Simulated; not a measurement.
# Er4Ir8, r2SCAN +U: a self-consistent calculation at fixed positions

Program: an electronic-structure code (development build), plane waves with its own PAW datasets. The cell matches entry 1524289 of the Crystallography Open Database, at 1.014 times its volume per atom.

## Input

Lengths are in Å, energies in eV and positions fractional. Keys for the starting density, mixing and convergence are left out.

```yaml
crystal:
  lattice:
    - [0.0, 3.75406241, 3.75406241]
    - [3.75406241, 0.0, 3.75406241]
    - [7.50812482, 7.50812482, 0.0]
  atoms:
    - { symbol: Er, position: [0.0, 0.0, 0.0], spin: 3.0 }
    - { symbol: Er, position: [0.0, 0.0, 0.5], spin: 3.0 }
    - { symbol: Er, position: [0.25, 0.25, 0.125], spin: 3.0 }
    - { symbol: Er, position: [0.25, 0.25, 0.625], spin: 3.0 }
    - { symbol: Ir, position: [0.625, 0.625, 0.3125], spin: 1.0 }
    - { symbol: Ir, position: [0.625, 0.625, 0.8125], spin: 1.0 }
    - { symbol: Ir, position: [0.125, 0.625, 0.3125], spin: 1.0 }
    - { symbol: Ir, position: [0.125, 0.625, 0.8125], spin: 1.0 }
    - { symbol: Ir, position: [0.625, 0.625, 0.0625], spin: 1.0 }
    - { symbol: Ir, position: [0.625, 0.625, 0.5625], spin: 1.0 }
    - { symbol: Ir, position: [0.625, 0.125, 0.3125], spin: 1.0 }
    - { symbol: Ir, position: [0.625, 0.125, 0.8125], spin: 1.0 }
kpoints:
  mp_grid: { grid: [4, 4, 2], shift: [0.0, 0.0, 0.0] }
magnetization:
  spin_polarized: true
scf:
  occupations: { method: fermi_dirac }
hamiltonian:
  pseudopotentials: { kind: paw }
  xc: r2scan
  hubbard:
    projectors: all-electron-ortho-atomic
    sites: [{ species: Er, l: f, u_eff: 2.82 }]
basis:
  ecutwfc: 500
```

## Result

- Free energy: -143998.4839 eV per cell, -11999.8737 eV per atom (its zero depends on the PAW datasets)
- Energy extrapolated to zero smearing: -143998.3549 eV per cell
- Valence electrons: 224
- k-points at the start of the run: 20 (the crystal's symmetry wasn't imposed)
- Spin: collinear

Electrons near each atom are the smooth valence density's integral over a sphere (radii in Å: Er 1.40, Ir 1.40). The spheres may overlap, only waves up to 11 Å⁻¹ are summed, and the values aren't ionic charges. The spin moments are the program's own, from other spheres that don't overlap.

| Atom | Electrons | Spin moment, μB |
|---|---|---|
| Er 1 | 19.89 | 3.04 |
| Er 2 | 19.89 | 3.04 |
| Er 3 | 19.89 | 3.04 |
| Er 4 | 19.89 | 3.04 |
| Ir 5 | 16.21 | -0.05 |
| Ir 6 | 16.21 | -0.05 |
| Ir 7 | 16.21 | -0.05 |
| Ir 8 | 16.21 | -0.05 |
| Ir 9 | 16.21 | -0.05 |
| Ir 10 | 16.21 | -0.05 |
| Ir 11 | 16.21 | -0.05 |
| Ir 12 | 16.21 | -0.05 |

Long-wave Fourier components of the smooth valence density, as its integral over the cell times exp(-iG·r), in electrons:

| h k l | d, Å | Re | Im |
|---|---|---|---|
| 0 0 2 | 4.335 | -2.03 | 2.03 |
| 0 1 0 | 4.335 | -2.03 | 2.03 |
| 1 0 0 | 4.335 | -2.03 | 2.03 |
| 1 1 2 | 4.335 | -2.03 | -2.03 |
| 0 1 -2 | 2.655 | 52.2 | 0.00 |
| 1 0 -2 | 2.655 | 52.2 | 0.00 |
| 1 1 4 | 2.655 | 52.2 | 0.00 |
| 1 2 2 | 2.655 | 52.2 | 0.00 |
| 1 -1 0 | 2.655 | 52.2 | 0.00 |
| 2 1 2 | 2.655 | 52.2 | 0.00 |
| 1 0 4 | 2.264 | 42.9 | 42.9 |
| 1 1 -2 | 2.264 | 42.9 | -42.9 |
| 1 2 0 | 2.264 | 42.9 | 42.9 |
| 1 2 4 | 2.264 | 42.9 | -42.9 |

This state isn't known to be the ground state. An open f shell has many self-consistent states, and a run often ends in a higher one.
